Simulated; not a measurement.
# Co2AlZn2, PBEsol: a self-consistent calculation at fixed positions

Program: an electronic-structure code (development build), plane waves with its own PAW datasets. The cell is a known structure type with other elements put in, at an estimated volume. It was generated, and needn't be a real material.

## Input

Lengths are in Å, energies in eV and positions fractional. Keys for the starting density, mixing and convergence are left out.

```yaml
crystal:
  lattice:
    - [-1.787669, 2.398901, 3.720388]
    - [3.575338, 0.0, 0.0]
    - [1.787669, 2.398901, -3.720388]
  atoms:
    - { symbol: Co, position: [0.7242, 0.5, 0.7242] }
    - { symbol: Co, position: [0.2758, 0.5, 0.2758] }
    - { symbol: Al, position: [0.0, 0.0, 0.0] }
    - { symbol: Zn, position: [0.29613, 0.79613, 0.70387] }
    - { symbol: Zn, position: [0.70387, 0.20387, 0.29613] }
kpoints:
  mp_grid: { grid: [5, 6, 5], shift: [0.0, 0.0, 0.0] }
magnetization:
  spin_polarized: false
scf:
  occupations: { method: fermi_dirac }
  lower_state_search: "off"
hamiltonian:
  pseudopotentials: { kind: paw }
  xc: pbesol
basis:
  ecutwfc: 420
```

## Result

- Free energy: -17272.1380 eV per cell, -3454.4276 eV per atom (its zero depends on the PAW datasets)
- Energy extrapolated to zero smearing: -17272.0735 eV per cell
- Valence electrons: 61
- k-points at the start of the run: 48
- Spin: not polarised

Electrons near each atom are the smooth valence density's integral over a sphere (radii in Å: Co 1.39, Al 1.40, Zn 1.40). The spheres may overlap, only waves up to 11 Å⁻¹ are summed, and the values aren't ionic charges.

| Atom | Electrons |
|---|---|
| Co 1 | 17.29 |
| Co 2 | 17.29 |
| Al 3 | 2.77 |
| Zn 4 | 11.50 |
| Zn 5 | 11.50 |

Long-wave Fourier components of the smooth valence density, as its integral over the cell times exp(-iG·r), in electrons:

| h k l | d, Å | Re | Im |
|---|---|---|---|
| 0 0 1 | 4.032 | -8.86 | 0.00 |
| 1 0 0 | 4.032 | -8.86 | 0.00 |
| 1 0 -1 | 3.720 | 13.2 | 0.00 |
| 0 1 0 | 3.223 | -20.5 | 0.00 |
| 1 -1 -1 | 3.223 | -20.5 | 0.00 |
| 0 1 1 | 2.867 | -12.1 | 0.00 |
| 1 -1 0 | 2.867 | -12.1 | 0.00 |
| 1 0 1 | 2.399 | -6.18 | 0.00 |
| 0 1 -1 | 2.271 | 15.1 | 0.00 |
| 1 1 0 | 2.271 | 15.1 | 0.00 |
| 1 -1 -2 | 2.271 | 15.1 | 0.00 |
| 2 -1 -1 | 2.271 | 15.1 | 0.00 |
| 1 0 -2 | 2.203 | 7.21 | 0.00 |
| 2 0 -1 | 2.203 | 7.21 | 0.00 |

This state isn't known to be the ground state.
